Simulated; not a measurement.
# H3MgGe, PBEsol: a self-consistent calculation at fixed positions

Program: an electronic-structure code (development build), plane waves with its own PAW datasets. The cell is a known structure type with other elements put in, then strained and with its atoms displaced. It was generated, and needn't be a real material.

## Input

Lengths are in Å, energies in eV and positions fractional. Keys for the starting density, mixing and convergence are left out.

```yaml
crystal:
  lattice:
    - [3.638668, 0.017989, 0.052327]
    - [0.017989, 3.413154, -0.038377]
    - [0.052327, -0.038377, 3.644049]
  atoms:
    - { symbol: H, position: [0.991297, 0.501092, 0.498933] }
    - { symbol: H, position: [0.498939, 0.013139, 0.482643] }
    - { symbol: H, position: [0.510688, 0.498004, 0.984454] }
    - { symbol: Mg, position: [0.503658, 0.505315, 0.503921] }
    - { symbol: Ge, position: [0.013958, 0.971554, 0.987151] }
kpoints:
  mp_grid: { grid: [5, 5, 5], shift: [0.5, 0.5, 0.0] }
magnetization:
  spin_polarized: false
scf:
  occupations: { method: fermi_dirac }
  lower_state_search: "off"
hamiltonian:
  pseudopotentials: { kind: paw }
  xc: pbesol
basis:
  ecutwfc: 420
```

## Result

- Free energy: -6210.5294 eV per cell, -1242.1059 eV per atom (its zero depends on the PAW datasets)
- Energy extrapolated to zero smearing: -6210.5113 eV per cell
- Valence electrons: 27
- k-points at the start of the run: 63
- Spin: not polarised

Electrons near each atom are the smooth valence density's integral over a sphere (radii in Å: H 0.66, Mg 1.40, Ge 1.40). The spheres may overlap, only waves up to 11 Å⁻¹ are summed, and the values aren't ionic charges.

| Atom | Electrons |
|---|---|
| H 1 | 0.66 |
| H 2 | 0.69 |
| H 3 | 0.66 |
| Mg 4 | 9.62 |
| Ge 5 | 12.51 |

Long-wave Fourier components of the smooth valence density, as its integral over the cell times exp(-iG·r), in electrons:

| h k l | d, Å | Re | Im |
|---|---|---|---|
| 0 0 1 | 3.642 | 2.02 | 1.03 |
| 1 0 0 | 3.637 | 2.03 | -0.65 |
| 0 1 0 | 3.412 | 1.85 | 2.00 |
| 1 0 1 | 2.612 | 14.8 | -0.38 |
| 1 0 -1 | 2.537 | 14.5 | -1.43 |
| 0 1 -1 | 2.518 | 14.4 | 0.96 |
| 1 1 0 | 2.502 | 14.4 | 0.39 |
| 1 -1 0 | 2.475 | 14.0 | -2.32 |
| 0 1 1 | 2.463 | 14.0 | 1.70 |
| 1 -1 1 | 2.082 | 2.97 | -1.14 |
| 1 1 1 | 2.066 | 2.99 | 1.82 |
| 1 1 -1 | 2.059 | 3.05 | 0.11 |
| 1 -1 -1 | 2.014 | 2.52 | -2.75 |
| 0 0 2 | 1.821 | 13.2 | 0.99 |

This state isn't known to be the ground state.
